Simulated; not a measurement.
# MoMgBa2O7, PBE: a self-consistent calculation at fixed positions

Program: an electronic-structure code (development build), plane waves with its own PAW datasets. The cell is a crystal's, with a point defect. It was generated, and needn't be a real material.

## Input

Lengths are in Å, energies in eV and positions fractional. Keys for the starting density, mixing and convergence are left out.

```yaml
crystal:
  lattice:
    - [0.161018, 4.346278, 4.175807]
    - [4.22339, 0.195407, 4.141418]
    - [4.383105, 4.471604, 0.035692]
  atoms:
    - { symbol: Mo, position: [0.000553, 0.989584, 0.014005] }
    - { symbol: Mg, position: [0.500449, 0.502625, 0.503279] }
    - { symbol: Ba, position: [0.253704, 0.250989, 0.25878] }
    - { symbol: Ba, position: [0.737983, 0.745579, 0.745229] }
    - { symbol: O, position: [0.785861, 0.205352, 0.22361] }
    - { symbol: O, position: [0.234846, 0.781386, 0.237641] }
    - { symbol: O, position: [0.223805, 0.775972, 0.776227] }
    - { symbol: O, position: [0.734617, 0.22851, 0.784133] }
    - { symbol: O, position: [0.23906, 0.239084, 0.754926] }
    - { symbol: O, position: [0.776708, 0.745504, 0.236142] }
    - { symbol: O, position: [0.215511, 0.462211, 0.583669] }
kpoints:
  mp_grid: { grid: [4, 4, 4], shift: [0.5, 0.5, 0.5] }
magnetization:
  spin_polarized: false
scf:
  occupations: { method: fermi_dirac }
  lower_state_search: "off"
hamiltonian:
  pseudopotentials: { kind: paw }
  xc: pbe
basis:
  ecutwfc: 420
```

## Result

- Free energy: -22753.7505 eV per cell, -2068.5228 eV per atom (its zero depends on the PAW datasets)
- Energy extrapolated to zero smearing: -22753.7480 eV per cell
- Valence electrons: 86
- k-points at the start of the run: 32
- Spin: not polarised

Electrons near each atom are the smooth valence density's integral over a sphere (radii in Å: Mo 1.40, Mg 1.40, Ba 1.40, O 0.95). The spheres may overlap, only waves up to 11 Å⁻¹ are summed, and the values aren't ionic charges.

| Atom | Electrons |
|---|---|
| Mo 1 | 13.60 |
| Mg 2 | 10.27 |
| Ba 3 | 7.36 |
| Ba 4 | 7.42 |
| O 5 | 5.75 |
| O 6 | 5.65 |
| O 7 | 5.68 |
| O 8 | 5.61 |
| O 9 | 6.39 |
| O 10 | 5.68 |
| O 11 | 6.52 |

Long-wave Fourier components of the smooth valence density, as its integral over the cell times exp(-iG·r), in electrons:

| h k l | d, Å | Re | Im |
|---|---|---|---|
| 1 1 1 | 5.022 | 6.09 | -4.97 |
| 0 0 1 | 4.966 | 1.13 | 1.78 |
| 1 0 0 | 4.780 | 6.07 | -5.18 |
| 0 1 0 | 4.728 | 1.15 | -0.07 |
| 1 0 1 | 4.302 | 18.7 | 2.82 |
| 0 1 1 | 4.214 | 22.9 | -2.80 |
| 1 1 0 | 4.140 | 15.3 | 5.65 |
| 1 1 2 | 3.130 | 16.0 | 3.36 |
| 2 1 1 | 3.008 | 8.28 | -1.41 |
| 0 1 -1 | 2.959 | 16.0 | 4.16 |
| 1 0 -1 | 2.954 | 9.82 | 6.67 |
| 1 2 1 | 2.952 | 12.2 | 2.71 |
| 1 -1 0 | 2.903 | 12.6 | 2.72 |
| 2 1 2 | 2.647 | 3.90 | -1.85 |

This state isn't known to be the ground state.
